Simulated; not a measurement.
# Ga, PBE: a self-consistent calculation at fixed positions

Program: an electronic-structure code (development build), plane waves with its own PAW datasets. The system is an isolated atom, molecule or cluster in a periodic box.

## Input

Lengths are in Å, energies in eV and positions fractional. Keys for the starting density, mixing and convergence are left out.

```yaml
crystal:
  lattice:
    - [6.248107, 0.0, 0.0]
    - [0.0, 8.465129, 0.0]
    - [0.0, 0.0, 7.46205]
  atoms:
    - { symbol: Ga, position: [0.538652, 0.353203, 0.744789] }
kpoints:
  mp_grid: { grid: [1, 1, 1], shift: [0.0, 0.0, 0.0] }
magnetization:
  spin_polarized: false
scf:
  occupations: { method: fermi_dirac }
  lower_state_search: "off"
hamiltonian:
  pseudopotentials: { kind: paw }
  xc: pbe
basis:
  ecutwfc: 420
```

## Result

- Free energy: -3780.3518 eV per cell, -3780.3518 eV per atom (its zero depends on the PAW datasets)
- Energy extrapolated to zero smearing: -3780.2304 eV per cell
- Valence electrons: 13
- k-points at the start of the run: 1
- Spin: not polarised

Electrons near each atom are the smooth valence density's integral over a sphere (radii in Å: Ga 1.40). The spheres may overlap, only waves up to 11 Å⁻¹ are summed, and the values aren't ionic charges.

| Atom | Electrons |
|---|---|
| Ga 1 | 11.48 |

Long-wave Fourier components of the smooth valence density, as its integral over the cell times exp(-iG·r), in electrons:

| h k l | d, Å | Re | Im |
|---|---|---|---|
| 0 1 0 | 8.465 | -7.32 | -9.66 |
| 0 0 1 | 7.462 | -0.39 | 12.0 |
| 1 0 0 | 6.248 | -11.4 | 2.82 |
| 0 1 1 | 5.598 | 9.22 | -6.53 |
| 0 1 -1 | 5.598 | -8.77 | 7.11 |
| 1 1 0 | 5.027 | 8.63 | 6.97 |
| 1 -1 0 | 5.027 | 4.37 | -10.2 |
| 1 0 1 | 4.790 | -2.29 | -10.7 |
| 1 0 -1 | 4.790 | 2.99 | 10.6 |
| 0 2 0 | 4.233 | -2.79 | 9.94 |
| 1 1 1 | 4.169 | -6.83 | 7.91 |
| 1 1 -1 | 4.169 | 6.30 | -8.34 |
| 1 -1 1 | 4.169 | 9.47 | 4.44 |
| 1 -1 -1 | 4.169 | -9.74 | -3.81 |

This state isn't known to be the ground state.
